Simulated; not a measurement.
# O2Cr, a composed functional: a self-consistent calculation at fixed positions

Program: an electronic-structure code (development build), plane waves with its own PAW datasets. The cell is a known structure type with other elements put in, then strained and with its atoms displaced. It was generated, and needn't be a real material.

## Input

Lengths are in Å, energies in eV and positions fractional. Keys for the starting density, mixing and convergence are left out.

```yaml
crystal:
  lattice:
    - [0.001423, 2.301807, 2.318824]
    - [2.335459, -0.007984, 2.328232]
    - [2.31984, 2.295596, 0.007635]
  atoms:
    - { symbol: O, position: [0.234799, 0.255596, 0.222089] }
    - { symbol: O, position: [0.757662, 0.693582, 0.780222] }
    - { symbol: Cr, position: [0.979717, 0.958204, 0.029789] }
kpoints:
  mp_grid: { grid: [7, 7, 7], shift: [0.0, 0.0, 0.0] }
magnetization:
  spin_polarized: false
scf:
  occupations: { method: fermi_dirac, width: 0.0618 }
  lower_state_search: "off"
hamiltonian:
  pseudopotentials: { kind: paw }
  xc: { exchange: { pbe: 0.45, slater: 0.55 }, correlation: lyp }
basis:
  ecutwfc: 420
```

## Result

- Free energy: -4447.9401 eV per cell, -1482.6467 eV per atom (its zero depends on the PAW datasets)
- Energy extrapolated to zero smearing: -4447.9172 eV per cell
- Valence electrons: 26
- k-points at the start of the run: 172
- Spin: not polarised

Electrons near each atom are the smooth valence density's integral over a sphere (radii in Å: O 0.95, Cr 1.40). The spheres may overlap, only waves up to 11 Å⁻¹ are summed, and the values aren't ionic charges.

| Atom | Electrons |
|---|---|
| O 1 | 5.72 |
| O 2 | 5.72 |
| Cr 3 | 14.45 |

Long-wave Fourier components of the smooth valence density, as its integral over the cell times exp(-iG·r), in electrons:

| h k l | d, Å | Re | Im |
|---|---|---|---|
| 0 1 0 | 2.687 | 6.73 | 1.98 |
| 1 1 1 | 2.675 | 7.90 | 1.63 |
| 1 0 0 | 2.673 | 9.07 | 1.10 |
| 0 0 1 | 2.663 | 9.85 | -1.59 |
| 0 1 1 | 2.327 | 0.49 | -0.53 |
| 1 1 0 | 2.320 | 0.02 | 1.62 |
| 1 0 1 | 2.303 | 0.64 | -0.57 |
| 1 2 1 | 1.649 | 8.67 | 3.73 |
| 1 -1 0 | 1.642 | 9.21 | -1.26 |
| 1 0 -1 | 1.637 | 9.17 | 1.72 |
| 0 1 -1 | 1.635 | 8.54 | 2.88 |
| 2 1 1 | 1.634 | 9.00 | 2.50 |
| 1 1 2 | 1.632 | 9.21 | 0.78 |
| 0 2 1 | 1.407 | 4.30 | 1.48 |

This state isn't known to be the ground state.
